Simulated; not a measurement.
# Mg2Mo2O8, a composed functional: a self-consistent calculation at fixed positions

Program: an electronic-structure code (development build), plane waves with its own PAW datasets. The cell is a known structure type with other elements put in, at an estimated volume. It was generated, and needn't be a real material.

## Input

Lengths are in Å, energies in eV and positions fractional. Keys for the starting density, mixing and convergence are left out.

```yaml
crystal:
  lattice:
    - [4.74406783, 0.0, 0.0]
    - [0.0, 5.74279827, 0.0]
    - [-0.08096766, 0.0, 4.98804133]
  atoms:
    - { symbol: Mg, position: [0.5, 0.675, 0.25] }
    - { symbol: Mg, position: [0.5, 0.325, 0.75] }
    - { symbol: Mo, position: [0.0, 0.1818, 0.25] }
    - { symbol: Mo, position: [0.0, 0.8182, 0.75] }
    - { symbol: O, position: [0.22, 0.106, 0.935] }
    - { symbol: O, position: [0.78, 0.106, 0.565] }
    - { symbol: O, position: [0.78, 0.894, 0.065] }
    - { symbol: O, position: [0.22, 0.894, 0.435] }
    - { symbol: O, position: [0.255, 0.377, 0.401] }
    - { symbol: O, position: [0.745, 0.377, 0.099] }
    - { symbol: O, position: [0.745, 0.623, 0.599] }
    - { symbol: O, position: [0.255, 0.623, 0.901] }
kpoints:
  mp_grid: { grid: [4, 3, 4], shift: [0.5, 0.5, 0.5] }
magnetization:
  spin_polarized: false
scf:
  occupations: { method: cold, width: 0.2894 }
  lower_state_search: "off"
hamiltonian:
  pseudopotentials: { kind: paw }
  xc: { exchange: { pbe: 0.62, b88: 0.38 }, correlation: lyp }
basis:
  ecutwfc: 420
```

## Result

- Free energy: -18328.2610 eV per cell, -1527.3551 eV per atom (its zero depends on the PAW datasets)
- Energy extrapolated to zero smearing: -18328.2610 eV per cell
- Valence electrons: 96
- k-points at the start of the run: 16
- Spin: not polarised

Electrons near each atom are the smooth valence density's integral over a sphere (radii in Å: Mg 1.40, Mo 1.40, O 0.95). The spheres may overlap, only waves up to 11 Å⁻¹ are summed, and the values aren't ionic charges.

| Atom | Electrons |
|---|---|
| Mg 1 | 9.41 |
| Mg 2 | 9.41 |
| Mo 3 | 13.58 |
| Mo 4 | 13.58 |
| O 5 | 5.74 |
| O 6 | 5.74 |
| O 7 | 5.74 |
| O 8 | 5.74 |
| O 9 | 5.75 |
| O 10 | 5.75 |
| O 11 | 5.75 |
| O 12 | 5.75 |

Long-wave Fourier components of the smooth valence density, as the integral over the cell of the density times exp(-iG·r), in electrons:

| h k l | d, Å | Re | Im |
|---|---|---|---|
| 0 1 0 | 5.743 | 3.12 | 0.00 |
| 1 0 0 | 4.743 | 7.54 | 0.00 |
| 0 1 1 | 3.766 | -5.89 | 0.00 |
| 0 1 -1 | 3.766 | 5.89 | 0.00 |
| 1 1 0 | 3.657 | 17.5 | 0.00 |
| 1 -1 0 | 3.657 | 17.5 | 0.00 |
| 1 1 -1 | 2.967 | 25.0 | 0.00 |
| 1 -1 -1 | 2.967 | -25.0 | 0.00 |
| 1 1 1 | 2.932 | -24.5 | 0.00 |
| 1 -1 1 | 2.932 | 24.5 | 0.00 |
| 0 2 0 | 2.871 | -13.1 | 0.00 |
| 0 0 2 | 2.494 | -9.42 | 0.00 |
| 0 2 1 | 2.489 | -4.61 | 0.00 |
| 0 2 -1 | 2.489 | 4.61 | 0.00 |

This state isn't known to be the ground state.
